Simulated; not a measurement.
# Ge4O7Fe, a composed functional: a self-consistent calculation at fixed positions

Program: an electronic-structure code (development build), plane waves with its own PAW datasets. The cell is a crystal's, with a point defect. It was generated, and needn't be a real material.

## Input

Lengths are in Å, energies in eV and positions fractional. Keys for the starting density, mixing and convergence are left out.

```yaml
crystal:
  lattice:
    - [3.292546, 4.374039, 0.044592]
    - [3.281573, -4.365725, 0.010518]
    - [1.012971, -0.017317, -4.707917]
  atoms:
    - { symbol: Ge, position: [0.301356, 0.691934, 0.000938] }
    - { symbol: Ge, position: [0.670544, 0.278419, 0.032473] }
    - { symbol: Ge, position: [0.284912, 0.25143, 0.581234] }
    - { symbol: Ge, position: [0.759535, 0.742676, 0.45532] }
    - { symbol: O, position: [0.017571, 0.016041, 0.479151] }
    - { symbol: O, position: [0.391736, 0.367776, 0.301881] }
    - { symbol: O, position: [0.63523, 0.611107, 0.744159] }
    - { symbol: O, position: [0.349985, 0.055198, 0.835644] }
    - { symbol: O, position: [0.949534, 0.577855, 0.223176] }
    - { symbol: O, position: [0.588602, 0.942278, 0.236636] }
    - { symbol: O, position: [0.084007, 0.385164, 0.787915] }
    - { symbol: Fe, position: [0.090075, 0.206436, 0.13436] }
kpoints:
  mp_grid: { grid: [4, 4, 4], shift: [0.0, 0.0, 0.0] }
magnetization:
  spin_polarized: false
scf:
  occupations: { method: gaussian, width: 0.1914 }
  lower_state_search: "off"
hamiltonian:
  pseudopotentials: { kind: paw }
  xc:
    exchange: { pbe: { weight: 1.0, kappa: 1.17, mu: 0.2165 } }
    correlation: pbe
basis:
  ecutwfc: 420
```

## Result

- Free energy: -25633.7981 eV per cell, -2136.1498 eV per atom (its zero depends on the PAW datasets)
- Energy extrapolated to zero smearing: -25633.7159 eV per cell
- Valence electrons: 114
- k-points at the start of the run: 36
- Spin: not polarised

Electrons near each atom are the smooth valence density's integral over a sphere (radii in Å: Ge 1.40, O 0.95, Fe 1.40). The spheres may overlap, only waves up to 11 Å⁻¹ are summed, and the values aren't ionic charges.

| Atom | Electrons |
|---|---|
| Ge 1 | 13.08 |
| Ge 2 | 13.21 |
| Ge 3 | 17.00 |
| Ge 4 | 15.52 |
| O 5 | 5.96 |
| O 6 | 6.30 |
| O 7 | 6.05 |
| O 8 | 5.87 |
| O 9 | 5.67 |
| O 10 | 5.72 |
| O 11 | 5.83 |
| Fe 12 | 16.81 |

Long-wave Fourier components of the smooth valence density, as its integral over the cell times exp(-iG·r), in electrons:

| h k l | d, Å | Re | Im |
|---|---|---|---|
| 1 0 0 | 5.194 | 0.23 | -10.6 |
| 0 1 0 | 5.174 | -4.40 | -16.1 |
| 0 0 1 | 4.716 | 9.12 | -11.4 |
| 1 -1 0 | 4.370 | 20.2 | 4.31 |
| 0 1 1 | 3.817 | -6.62 | -12.4 |
| 1 0 1 | 3.804 | 4.46 | -14.7 |
| 1 0 -1 | 3.245 | -10.7 | 0.01 |
| 0 1 -1 | 3.227 | -4.05 | -5.23 |
| 1 1 0 | 3.219 | -16.2 | -8.33 |
| 1 -1 -1 | 3.218 | -40.7 | 7.00 |
| 1 -1 1 | 3.193 | -29.7 | 7.19 |
| 1 1 1 | 2.951 | 29.4 | -8.23 |
| 2 -1 0 | 2.658 | 19.3 | 3.99 |
| 1 -2 0 | 2.650 | 7.10 | 9.60 |

This state isn't known to be the ground state.
